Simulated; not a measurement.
# LiSnI, r2SCAN: a self-consistent calculation at fixed positions

Program: an electronic-structure code (development build), plane waves with its own PAW datasets. The cell is a known structure type with other elements put in, then strained and with its atoms displaced. It was generated, and needn't be a real material.

## Input

Lengths are in Å, energies in eV and positions fractional. Keys for the starting density, mixing and convergence are left out.

```yaml
crystal:
  lattice:
    - [0.013196, 3.663224, 3.646685]
    - [3.693627, -0.006411, 3.666292]
    - [3.751409, 3.740613, -0.064193]
  atoms:
    - { symbol: Li, position: [0.501104, 0.52783, 0.505042] }
    - { symbol: Sn, position: [0.025609, 0.007251, 0.995688] }
    - { symbol: I, position: [0.19152, 0.248396, 0.28266] }
kpoints:
  mp_grid: { grid: [4, 4, 4], shift: [0.5, 0.0, 0.0] }
magnetization:
  spin_polarized: false
scf:
  occupations: { method: fermi_dirac, width: 0.0496 }
  lower_state_search: "off"
hamiltonian:
  pseudopotentials: { kind: paw }
  xc: r2scan
basis:
  ecutwfc: 500
```

## Result

- Free energy: -13771.2083 eV per cell, -4590.4028 eV per atom (its zero depends on the PAW datasets)
- Energy extrapolated to zero smearing: -13771.2044 eV per cell
- Valence electrons: 34
- k-points at the start of the run: 32
- Spin: not polarised

Electrons near each atom are the smooth valence density's integral over a sphere (radii in Å: Li 1.40, Sn 1.40, I 1.40). The spheres may overlap, only waves up to 11 Å⁻¹ are summed, and the values aren't ionic charges.

| Atom | Electrons |
|---|---|
| Li 1 | 2.30 |
| Sn 2 | 12.11 |
| I 3 | 15.07 |

Long-wave Fourier components of the smooth valence density, as its integral over the cell times exp(-iG·r), in electrons:

| h k l | d, Å | Re | Im |
|---|---|---|---|
| 0 0 1 | 4.353 | 5.77 | -12.3 |
| 0 1 0 | 4.264 | 8.46 | -12.9 |
| 1 1 1 | 4.253 | 6.01 | 11.2 |
| 1 0 0 | 4.233 | 12.6 | -13.5 |
| 0 1 1 | 3.715 | -0.18 | 1.74 |
| 1 0 1 | 3.704 | -0.31 | -3.29 |
| 1 1 0 | 3.688 | 0.20 | -6.70 |
| 1 1 2 | 2.648 | 17.9 | -1.80 |
| 0 1 -1 | 2.643 | 17.6 | 1.16 |
| 1 0 -1 | 2.633 | 16.2 | 3.56 |
| 1 2 1 | 2.602 | 17.2 | -0.59 |
| 1 -1 0 | 2.599 | 16.8 | 2.55 |
| 2 1 1 | 2.584 | 15.7 | 1.83 |
| 0 1 2 | 2.262 | 7.52 | 7.35 |

This state isn't known to be the ground state.
